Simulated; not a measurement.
# Sc8B16, PBE: a self-consistent calculation at fixed positions

Program: an electronic-structure code (development build), plane waves with its own PAW datasets. The cell is strained, with displaced atoms. It was generated, and needn't be a real material.

## Input

Lengths are in Å, energies in eV and positions fractional. Keys for the starting density, mixing and convergence are left out.

```yaml
crystal:
  lattice:
    - [2.74566, 4.943923, 0.02374]
    - [-3.481171, 5.36857, -0.0433]
    - [0.074914, -0.01262, 7.336173]
  atoms:
    - { symbol: Sc, position: [0.017106, 0.96721, 0.002115] }
    - { symbol: Sc, position: [0.982541, 0.027976, 0.488218] }
    - { symbol: Sc, position: [0.993413, 0.515089, 0.998947] }
    - { symbol: Sc, position: [0.991576, 0.504289, 0.503598] }
    - { symbol: Sc, position: [0.501747, 0.010558, 0.001374] }
    - { symbol: Sc, position: [0.496668, 0.999043, 0.515142] }
    - { symbol: Sc, position: [0.483401, 0.513462, 0.999252] }
    - { symbol: Sc, position: [0.511498, 0.506727, 0.515556] }
    - { symbol: B, position: [0.158789, 0.167656, 0.249886] }
    - { symbol: B, position: [0.14508, 0.186814, 0.744639] }
    - { symbol: B, position: [0.16066, 0.666637, 0.251024] }
    - { symbol: B, position: [0.182198, 0.651527, 0.747719] }
    - { symbol: B, position: [0.664649, 0.176738, 0.244341] }
    - { symbol: B, position: [0.672389, 0.171237, 0.738572] }
    - { symbol: B, position: [0.67923, 0.654843, 0.254963] }
    - { symbol: B, position: [0.66326, 0.675328, 0.755266] }
    - { symbol: B, position: [0.319519, 0.355151, 0.25753] }
    - { symbol: B, position: [0.333554, 0.343236, 0.756344] }
    - { symbol: B, position: [0.315929, 0.844722, 0.237904] }
    - { symbol: B, position: [0.334365, 0.841226, 0.749596] }
    - { symbol: B, position: [0.847449, 0.327345, 0.246488] }
    - { symbol: B, position: [0.82403, 0.331667, 0.752199] }
    - { symbol: B, position: [0.831832, 0.84108, 0.26213] }
    - { symbol: B, position: [0.84388, 0.829708, 0.756749] }
kpoints:
  mp_grid: { grid: [4, 3, 3], shift: [0.5, 0.0, 0.5] }
magnetization:
  spin_polarized: false
scf:
  occupations: { method: fermi_dirac }
  lower_state_search: "off"
hamiltonian:
  pseudopotentials: { kind: paw }
  xc: pbe
basis:
  ecutwfc: 420
```

## Result

- Free energy: -19595.0174 eV per cell, -816.4591 eV per atom (its zero depends on the PAW datasets)
- Energy extrapolated to zero smearing: -19594.8662 eV per cell
- Valence electrons: 136
- k-points at the start of the run: 18
- Spin: not polarised

Electrons near each atom are the smooth valence density's integral over a sphere (radii in Å: Sc 1.40, B 1.15). The spheres may overlap, only waves up to 11 Å⁻¹ are summed, and the values aren't ionic charges.

| Atom | Electrons |
|---|---|
| Sc 1 | 10.05 |
| Sc 2 | 10.04 |
| Sc 3 | 10.02 |
| Sc 4 | 10.03 |
| Sc 5 | 9.93 |
| Sc 6 | 9.96 |
| Sc 7 | 10.02 |
| Sc 8 | 10.03 |
| B 9 | 3.38 |
| B 10 | 3.29 |
| B 11 | 3.40 |
| B 12 | 3.37 |
| B 13 | 3.23 |
| B 14 | 3.37 |
| B 15 | 3.15 |
| B 16 | 3.35 |
| B 17 | 3.23 |
| B 18 | 3.36 |
| B 19 | 3.21 |
| B 20 | 3.27 |
| B 21 | 3.44 |
| B 22 | 3.47 |
| B 23 | 3.28 |
| B 24 | 3.27 |

Long-wave Fourier components of the smooth valence density, as its integral over the cell times exp(-iG·r), in electrons:

| h k l | d, Å | Re | Im |
|---|---|---|---|
| 0 0 1 | 7.335 | 0.06 | 1.32 |
| 0 1 0 | 5.649 | -1.02 | 1.61 |
| 1 1 0 | 5.119 | 0.53 | 0.26 |
| 1 0 0 | 4.993 | 0.93 | 0.43 |
| 0 1 -1 | 4.519 | 0.14 | 4.98 |
| 0 1 1 | 4.434 | -0.17 | 2.33 |
| 1 1 -1 | 4.201 | 0.20 | 4.37 |
| 1 1 1 | 4.195 | 0.26 | 2.83 |
| 1 0 1 | 4.159 | -0.30 | -5.85 |
| 1 0 -1 | 4.097 | 0.07 | -0.41 |
| 0 0 2 | 3.667 | 29.7 | -2.17 |
| 1 2 0 | 3.180 | -0.46 | 0.47 |
| 0 1 -2 | 3.104 | 0.45 | 1.30 |
| 1 -1 0 | 3.090 | -0.68 | -0.30 |

This state isn't known to be the ground state.
